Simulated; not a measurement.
# NbF6Rb2, a composed functional: a self-consistent calculation at fixed positions

Program: an electronic-structure code (development build), plane waves with its own PAW datasets. The cell is strained, with displaced atoms. It was generated, and needn't be a real material.

## Input

Lengths are in Å, energies in eV and positions fractional. Keys for the starting density, mixing and convergence are left out.

```yaml
crystal:
  lattice:
    - [3.002264, 5.252908, -0.024206]
    - [-3.012601, 5.258877, 0.049084]
    - [-0.057955, 0.011358, 4.826237]
  atoms:
    - { symbol: Nb, position: [0.007736, 0.991562, 0.996237] }
    - { symbol: F, position: [0.137639, 0.703339, 0.190238] }
    - { symbol: F, position: [0.176568, 0.150555, 0.191278] }
    - { symbol: F, position: [0.686604, 0.162734, 0.185844] }
    - { symbol: F, position: [0.840768, 0.321695, 0.790573] }
    - { symbol: F, position: [0.295789, 0.861426, 0.795798] }
    - { symbol: F, position: [0.839344, 0.853264, 0.792291] }
    - { symbol: Rb, position: [0.320538, 0.334101, 0.667499] }
    - { symbol: Rb, position: [0.669761, 0.660938, 0.341976] }
kpoints:
  mp_grid: { grid: [4, 4, 4], shift: [0.0, 0.0, 0.0] }
magnetization:
  spin_polarized: false
scf:
  occupations: { method: tetrahedron }
  lower_state_search: "off"
hamiltonian:
  pseudopotentials: { kind: paw }
  xc: { exchange: r2scan, correlation: pbesol }
basis:
  ecutwfc: 500
```

## Result

- Free energy: -16018.0438 eV per cell, -1779.7826 eV per atom (its zero depends on the PAW datasets)
- Valence electrons: 73
- k-points at the start of the run: 36
- Spin: not polarised

Electrons near each atom are the smooth valence density's integral over a sphere (radii in Å: Nb 1.40, F 0.96, Rb 1.40). The spheres may overlap, only waves up to 11 Å⁻¹ are summed, and the values aren't ionic charges.

| Atom | Electrons |
|---|---|
| Nb 1 | 12.93 |
| F 2 | 6.90 |
| F 3 | 6.80 |
| F 4 | 6.81 |
| F 5 | 6.80 |
| F 6 | 6.87 |
| F 7 | 6.82 |
| Rb 8 | 7.46 |
| Rb 9 | 7.46 |

Long-wave Fourier components of the smooth valence density, as its integral over the cell times exp(-iG·r), in electrons:

| h k l | d, Å | Re | Im |
|---|---|---|---|
| 1 1 0 | 5.256 | 12.0 | -0.22 |
| 0 1 0 | 5.224 | 13.8 | -0.02 |
| 1 0 0 | 5.215 | 13.7 | -0.60 |
| 0 0 1 | 4.825 | 15.3 | 1.14 |
| 0 1 1 | 3.587 | 13.4 | 0.05 |
| 1 0 -1 | 3.575 | 13.5 | -1.99 |
| 1 1 1 | 3.563 | 14.3 | 1.28 |
| 1 1 -1 | 3.546 | 11.9 | 0.68 |
| 1 0 1 | 3.509 | 11.8 | 0.01 |
| 0 1 -1 | 3.504 | 13.9 | -0.53 |
| 1 2 0 | 3.030 | 4.60 | 1.62 |
| 2 1 0 | 3.025 | 4.51 | 1.85 |
| 1 -1 0 | 3.007 | 5.02 | -3.94 |
| 2 2 0 | 2.628 | -12.1 | 0.86 |

This state isn't known to be the ground state.
